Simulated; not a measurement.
# Fe2Cl2O2, PBE +U: a self-consistent calculation at fixed positions

Program: an electronic-structure code (development build), plane waves with its own PAW datasets. The cell is a crystal's, with a point defect. It was generated, and needn't be a real material. It carries a charge of +1 e.

## Input

Lengths are in Å, energies in eV and positions fractional. Keys for the starting density, mixing and convergence are left out.

```yaml
crystal:
  lattice:
    - [3.718246, -0.018556, -0.098191]
    - [-0.01633, 3.308341, -0.059425]
    - [-0.20031, -0.137758, 7.642877]
  atoms:
    - { symbol: Fe, position: [0.027272, 0.524501, 0.099927], spin: 0.1 }
    - { symbol: Cl, position: [0.493863, 0.020009, 0.897002], spin: 0.6 }
    - { symbol: O, position: [0.009762, 0.976806, 0.892047], spin: 0.6 }
    - { symbol: O, position: [0.490681, 0.523856, 0.093944], spin: 0.6 }
    - { symbol: Fe, position: [0.947692, 0.964743, 0.296506], spin: 0.1 }
    - { symbol: Cl, position: [0.507716, 0.450012, 0.687428], spin: 0.6 }
kpoints:
  mp_grid: { grid: [5, 5, 3], shift: [0.0, 0.0, 0.5] }
magnetization:
  spin_polarized: true
scf:
  occupations: { method: gaussian, width: 0.0153 }
  lower_state_search: "off"
hamiltonian:
  pseudopotentials: { kind: paw }
  xc: pbe
  hubbard:
    projectors: all-electron-ortho-atomic
    sites: [{ species: Fe, l: d, u_eff: 4.53 }]
    double_counting: amf
total_charge: 1
basis:
  ecutwfc: 420
```

## Result

- Free energy: -12255.5318 eV per cell, -2042.5886 eV per atom (its zero depends on the PAW datasets)
- Valence electrons: 57
- Spin: collinear
- Total spin moment of the cell: about 0.9 μB

Electrons near each atom are the smooth valence density's integral over a sphere (radii in Å: Fe 1.40, Cl 1.28, O 0.95). The spheres may overlap, only waves up to 11 Å⁻¹ are summed, and the values aren't ionic charges. The spin moments are the program's own, from other spheres that don't overlap.

| Atom | Electrons | Spin moment, μB |
|---|---|---|
| Fe 1 | 16.38 | 0.03 |
| Cl 2 | 6.39 | 0.09 |
| O 3 | 5.57 | 0.03 |
| O 4 | 5.64 | 0.06 |
| Fe 5 | 15.07 | 0.41 |
| Cl 6 | 6.06 | 0.06 |

Long-wave Fourier components of the smooth valence density, as the integral over the cell of the density times exp(-iG·r), in electrons:

| h k l | d, Å | Re | Im |
|---|---|---|---|
| 0 0 1 | 7.631 | 19.5 | -13.2 |
| 0 0 2 | 3.816 | -5.93 | -4.17 |
| 1 0 0 | 3.714 | 15.8 | 1.31 |
| 1 0 -1 | 3.411 | 2.19 | 14.9 |
| 0 1 0 | 3.307 | -0.30 | 4.13 |
| 1 0 1 | 3.272 | 6.90 | -21.2 |
| 0 1 -1 | 3.075 | -13.3 | 1.85 |
| 0 1 1 | 2.994 | -4.00 | 1.89 |
| 1 0 -2 | 2.735 | -1.37 | -6.27 |
| 1 0 2 | 2.594 | -8.12 | -1.18 |
| 0 1 -2 | 2.545 | -9.48 | -27.0 |
| 0 0 3 | 2.544 | 3.64 | -2.05 |
| 1 -1 0 | 2.484 | 7.30 | -0.02 |
| 1 1 0 | 2.456 | 6.52 | 9.30 |

A later search on this cell and these settings reached a state 1.3 meV per atom lower, so the state above isn't the ground state.
